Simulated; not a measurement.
# Hg6Si2O7, r2SCAN: a self-consistent calculation at fixed positions

Program: an electronic-structure code (development build), plane waves with its own PAW datasets. The cell is a slab in vacuum. It was generated, and needn't be a real material.

## Input

Lengths are in Å, energies in eV and positions fractional. Keys for the starting density, mixing and convergence are left out.

```yaml
crystal:
  lattice:
    - [6.038869, 0.0, 0.0]
    - [-2.150968, -6.791042, 0.0]
    - [0.0, 0.0, 21.80143407]
  atoms:
    - { symbol: Hg, position: [0.001989, 0.14204, 0.38988261] }
    - { symbol: Hg, position: [0.708312, 0.189205, 0.61011739] }
    - { symbol: Hg, position: [0.328834, 0.646252, 0.60645605] }
    - { symbol: Hg, position: [0.23243, 0.33868, 0.53578698] }
    - { symbol: Hg, position: [0.383969, 0.702476, 0.39051609] }
    - { symbol: Hg, position: [0.477149, 0.980444, 0.45912651] }
    - { symbol: Si, position: [0.903451, 0.86171, 0.53923351] }
    - { symbol: Si, position: [0.800856, 0.457821, 0.45708007] }
    - { symbol: O, position: [0.025577, 0.401816, 0.44201474] }
    - { symbol: O, position: [0.711804, 0.930792, 0.55668549] }
    - { symbol: O, position: [0.684357, 0.522115, 0.39208919] }
    - { symbol: O, position: [0.127029, 0.027828, 0.50018072] }
    - { symbol: O, position: [0.041445, 0.797076, 0.60146472] }
    - { symbol: O, position: [0.590029, 0.298635, 0.49020577] }
    - { symbol: O, position: [0.863411, 0.66093, 0.49851566] }
kpoints:
  mp_grid: { grid: [3, 3, 1], shift: [0.0, 0.0, 0.0] }
magnetization:
  spin_polarized: false
scf:
  occupations: { method: fermi_dirac }
  lower_state_search: "off"
hamiltonian:
  pseudopotentials: { kind: paw }
  xc: r2scan
efield:
  axis: 3
  dipole_correction: true
basis:
  ecutwfc: 500
```

## Result

- Free energy: -88219.8698 eV per cell, -5881.3247 eV per atom (its zero depends on the PAW datasets)
- Energy extrapolated to zero smearing: -88219.7395 eV per cell
- Valence electrons: 170
- k-points at the start of the run: 5
- Spin: not polarised

Electrons near each atom are the smooth valence density's integral over a sphere (radii in Å: Hg 1.40, Si 1.40, O 0.95). The spheres may overlap, only waves up to 11 Å⁻¹ are summed, and the values aren't ionic charges.

| Atom | Electrons |
|---|---|
| Hg 1 | 18.47 |
| Hg 2 | 18.47 |
| Hg 3 | 18.45 |
| Hg 4 | 18.49 |
| Hg 5 | 18.52 |
| Hg 6 | 18.57 |
| Si 7 | 7.42 |
| Si 8 | 7.28 |
| O 9 | 5.85 |
| O 10 | 5.96 |
| O 11 | 5.64 |
| O 12 | 5.70 |
| O 13 | 5.65 |
| O 14 | 5.79 |
| O 15 | 5.97 |

Long-wave Fourier components of the smooth valence density, as its integral over the cell times exp(-iG·r), in electrons:

| h k l | d, Å | Re | Im |
|---|---|---|---|
| 0 0 1 | 21.801 | -146 | -1.64 |
| 0 0 2 | 10.901 | 84.9 | 2.38 |
| 0 0 3 | 7.267 | -15.7 | -1.97 |
| 0 1 0 | 6.791 | 6.47 | -6.96 |
| 0 1 1 | 6.484 | -4.58 | 4.21 |
| 0 1 -1 | 6.484 | -8.30 | 11.2 |
| 0 1 2 | 5.764 | 3.47 | -3.39 |
| 0 1 -2 | 5.764 | 9.23 | -15.8 |
| 1 0 0 | 5.757 | -10.1 | -14.0 |
| 1 0 1 | 5.566 | 5.83 | 9.66 |
| 1 0 -1 | 5.566 | 11.7 | 15.9 |
| 0 0 4 | 5.450 | -32.8 | 0.93 |
| 1 -1 0 | 5.241 | -17.4 | 37.6 |
| 1 -1 1 | 5.096 | 17.0 | -37.8 |

This state isn't known to be the ground state.
